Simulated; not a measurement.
# Co3B2Ce, PBE: a self-consistent calculation at fixed positions

Program: an electronic-structure code (development build), plane waves with its own PAW datasets. The cell is strained, with displaced atoms. It was generated, and needn't be a real material.

## Input

Lengths are in Å, energies in eV and positions fractional. Keys for the starting density, mixing and convergence are left out.

```yaml
crystal:
  lattice:
    - [4.99249389, 0.0813826, 0.05664622]
    - [-2.42576762, 4.26538351, -0.09028207]
    - [0.0340034, -0.04294626, 3.04436626]
  atoms:
    - { symbol: Co, position: [0.49712319, 0.00163132, 0.51838152] }
    - { symbol: Co, position: [0.51384241, 0.49759496, 0.50747728] }
    - { symbol: Co, position: [0.99542045, 0.50255469, 0.49702941] }
    - { symbol: B, position: [0.32083737, 0.66096859, 0.00538391] }
    - { symbol: B, position: [0.66395214, 0.33055531, 0.9926917] }
    - { symbol: Ce, position: [0.00095069, 3.163e-05, 0.01823107] }
kpoints:
  mp_grid: { grid: [4, 4, 6], shift: [0.5, 0.5, 0.0] }
magnetization:
  spin_polarized: false
scf:
  occupations: { method: fermi_dirac }
  lower_state_search: "off"
hamiltonian:
  pseudopotentials: { kind: paw }
  xc: pbe
basis:
  ecutwfc: 420
```

## Result

- Free energy: -22268.6796 eV per cell, -3711.4466 eV per atom (its zero depends on the PAW datasets)
- Energy extrapolated to zero smearing: -22268.6212 eV per cell
- Valence electrons: 69
- k-points at the start of the run: 48
- Spin: not polarised

Electrons near each atom are the smooth valence density's integral over a sphere (radii in Å: Co 1.39, B 1.15, Ce 1.40). The spheres may overlap, only waves up to 11 Å⁻¹ are summed, and the values aren't ionic charges.

| Atom | Electrons |
|---|---|
| Co 1 | 17.46 |
| Co 2 | 17.46 |
| Co 3 | 17.46 |
| B 4 | 2.98 |
| B 5 | 3.12 |
| Ce 6 | 9.53 |

Long-wave Fourier components of the smooth valence density, as its integral over the cell times exp(-iG·r), in electrons:

| h k l | d, Å | Re | Im |
|---|---|---|---|
| 1 0 0 | 4.380 | -9.11 | 1.29 |
| 0 1 0 | 4.303 | -9.32 | -0.19 |
| 1 -1 0 | 4.256 | -9.42 | -2.65 |
| 0 0 1 | 3.043 | -30.5 | 1.32 |
| 1 1 0 | 2.523 | -6.40 | -0.91 |
| 0 1 -1 | 2.519 | 13.5 | -0.56 |
| 1 -1 1 | 2.516 | 13.6 | 1.01 |
| 1 0 1 | 2.506 | 13.3 | -3.62 |
| 2 -1 0 | 2.495 | -6.19 | 1.95 |
| 1 0 -1 | 2.492 | 13.4 | 1.27 |
| 1 -2 0 | 2.452 | -6.42 | 1.54 |
| 0 1 1 | 2.451 | 13.3 | 0.71 |
| 1 -1 -1 | 2.436 | 12.9 | 2.81 |
| 2 0 0 | 2.190 | 32.0 | -0.94 |

This state isn't known to be the ground state.
